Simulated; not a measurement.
# K3P, a composed functional: a self-consistent calculation at fixed positions

Program: an electronic-structure code (development build), plane waves with its own PAW datasets. The cell is a known structure type with other elements put in, then strained and with its atoms displaced. It was generated, and needn't be a real material.

## Input

Lengths are in Å, energies in eV and positions fractional. Keys for the starting density, mixing and convergence are left out.

```yaml
crystal:
  lattice:
    - [-0.000308, 4.096623, 4.096079]
    - [4.099122, -0.001798, 4.097569]
    - [4.098956, 4.097947, -0.001631]
  atoms:
    - { symbol: K, position: [0.504225, 0.485414, 0.483792] }
    - { symbol: K, position: [0.736978, 0.765061, 0.752518] }
    - { symbol: P, position: [0.046797, 0.97545, 0.9961] }
    - { symbol: K, position: [0.265335, 0.245102, 0.254473] }
kpoints:
  mp_grid: { grid: [4, 4, 4], shift: [0.0, 0.0, 0.0] }
magnetization:
  spin_polarized: false
scf:
  occupations: { method: fermi_dirac }
  lower_state_search: "off"
hamiltonian:
  pseudopotentials: { kind: paw }
  xc: { exchange: { b88: 0.87, slater: 0.13 }, correlation: pbe }
basis:
  ecutwfc: 420
```

## Result

- Free energy: -5353.8801 eV per cell, -1338.4700 eV per atom (its zero depends on the PAW datasets)
- Energy extrapolated to zero smearing: -5353.8756 eV per cell
- Valence electrons: 32
- k-points at the start of the run: 36
- Spin: not polarised

Electrons near each atom are the smooth valence density's integral over a sphere (radii in Å: K 1.40, P 1.39). The spheres may overlap, only waves up to 11 Å⁻¹ are summed, and the values aren't ionic charges.

| Atom | Electrons |
|---|---|
| K 1 | 7.82 |
| K 2 | 7.85 |
| P 3 | 4.14 |
| K 4 | 7.85 |

Long-wave Fourier components of the smooth valence density, as its integral over the cell times exp(-iG·r), in electrons:

| h k l | d, Å | Re | Im |
|---|---|---|---|
| 0 1 0 | 4.734 | -2.21 | -0.07 |
| 0 0 1 | 4.733 | -3.09 | -0.59 |
| 1 0 0 | 4.731 | -4.40 | -0.89 |
| 1 1 1 | 4.731 | -2.53 | -1.58 |
| 0 1 1 | 4.099 | -3.37 | 2.42 |
| 1 0 1 | 4.098 | -3.31 | 0.02 |
| 1 1 0 | 4.098 | -3.27 | 0.47 |
| 0 1 -1 | 2.899 | 16.1 | 0.05 |
| 1 -1 0 | 2.898 | 15.8 | -1.01 |
| 1 0 -1 | 2.898 | 16.0 | -0.97 |
| 1 1 2 | 2.898 | 15.9 | 0.34 |
| 1 2 1 | 2.898 | 15.9 | 0.40 |
| 2 1 1 | 2.897 | 15.9 | -0.60 |
| 0 2 1 | 2.472 | -4.15 | -0.79 |

This state isn't known to be the ground state.
